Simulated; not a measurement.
# H4Y4C2, a composed functional: a self-consistent calculation at fixed positions

Program: an electronic-structure code (development build), plane waves with its own PAW datasets. The cell is strained, with displaced atoms. It was generated, and needn't be a real material.

## Input

Lengths are in Å, energies in eV and positions fractional. Keys for the starting density, mixing and convergence are left out.

```yaml
crystal:
  lattice:
    - [5.456325, 3.402429, 0.048938]
    - [-1.72324, 3.236958, -0.00127]
    - [0.041184, 0.021373, 6.193804]
  atoms:
    - { symbol: H, position: [0.15738, 0.508281, 0.616101] }
    - { symbol: H, position: [0.661782, 0.023429, 0.599452] }
    - { symbol: H, position: [0.321404, 0.981831, 0.384048] }
    - { symbol: H, position: [0.84888, 0.465167, 0.407799] }
    - { symbol: "Y", position: [0.149742, 0.480683, 0.224957] }
    - { symbol: "Y", position: [0.669213, 0.980883, 0.238893] }
    - { symbol: "Y", position: [0.32803, 0.998211, 0.772114] }
    - { symbol: "Y", position: [0.848975, 0.477753, 0.777907] }
    - { symbol: C, position: [0.002881, 0.964158, 0.979834] }
    - { symbol: C, position: [0.508075, 0.517099, 0.996545] }
kpoints:
  mp_grid: { grid: [3, 5, 3], shift: [0.5, 0.0, 0.5] }
magnetization:
  spin_polarized: false
scf:
  occupations: { method: fermi_dirac, width: 0.1477 }
  lower_state_search: "off"
hamiltonian:
  pseudopotentials: { kind: paw }
  xc: { exchange: r2scan, correlation: pbe }
basis:
  ecutwfc: 500
```

## Result

- Free energy: -16011.4288 eV per cell, -1601.1429 eV per atom (its zero depends on the PAW datasets)
- Energy extrapolated to zero smearing: -16011.3785 eV per cell
- Valence electrons: 56
- k-points at the start of the run: 23
- Spin: not polarised

Electrons near each atom are the smooth valence density's integral over a sphere (radii in Å: H 0.66, Y 1.40, C 1.06). The spheres may overlap, only waves up to 11 Å⁻¹ are summed, and the values aren't ionic charges.

| Atom | Electrons |
|---|---|
| H 1 | 0.69 |
| H 2 | 0.68 |
| H 3 | 0.68 |
| H 4 | 0.69 |
| Y 5 | 8.83 |
| Y 6 | 8.81 |
| Y 7 | 8.86 |
| Y 8 | 8.92 |
| C 9 | 3.72 |
| C 10 | 3.59 |

Long-wave Fourier components of the smooth valence density, as its integral over the cell times exp(-iG·r), in electrons:

| h k l | d, Å | Re | Im |
|---|---|---|---|
| 1 0 0 | 6.415 | 2.09 | 0.02 |
| 0 0 1 | 6.193 | 9.44 | 0.55 |
| 1 0 1 | 4.490 | 1.57 | 0.20 |
| 1 0 -1 | 4.422 | -0.43 | -0.79 |
| 0 1 0 | 3.659 | 0.03 | 0.02 |
| 1 1 0 | 3.276 | -8.63 | -1.30 |
| 2 0 0 | 3.207 | -5.79 | -0.59 |
| 0 1 -1 | 3.152 | -1.32 | 0.75 |
| 0 1 1 | 3.148 | -0.08 | 1.01 |
| 0 0 2 | 3.097 | -15.0 | 1.63 |
| 1 -1 0 | 3.088 | -8.05 | 0.64 |
| 1 1 1 | 2.903 | 19.1 | 1.62 |
| 1 1 -1 | 2.888 | -10.4 | -2.35 |
| 2 0 1 | 2.866 | -11.2 | 0.29 |

This state isn't known to be the ground state.
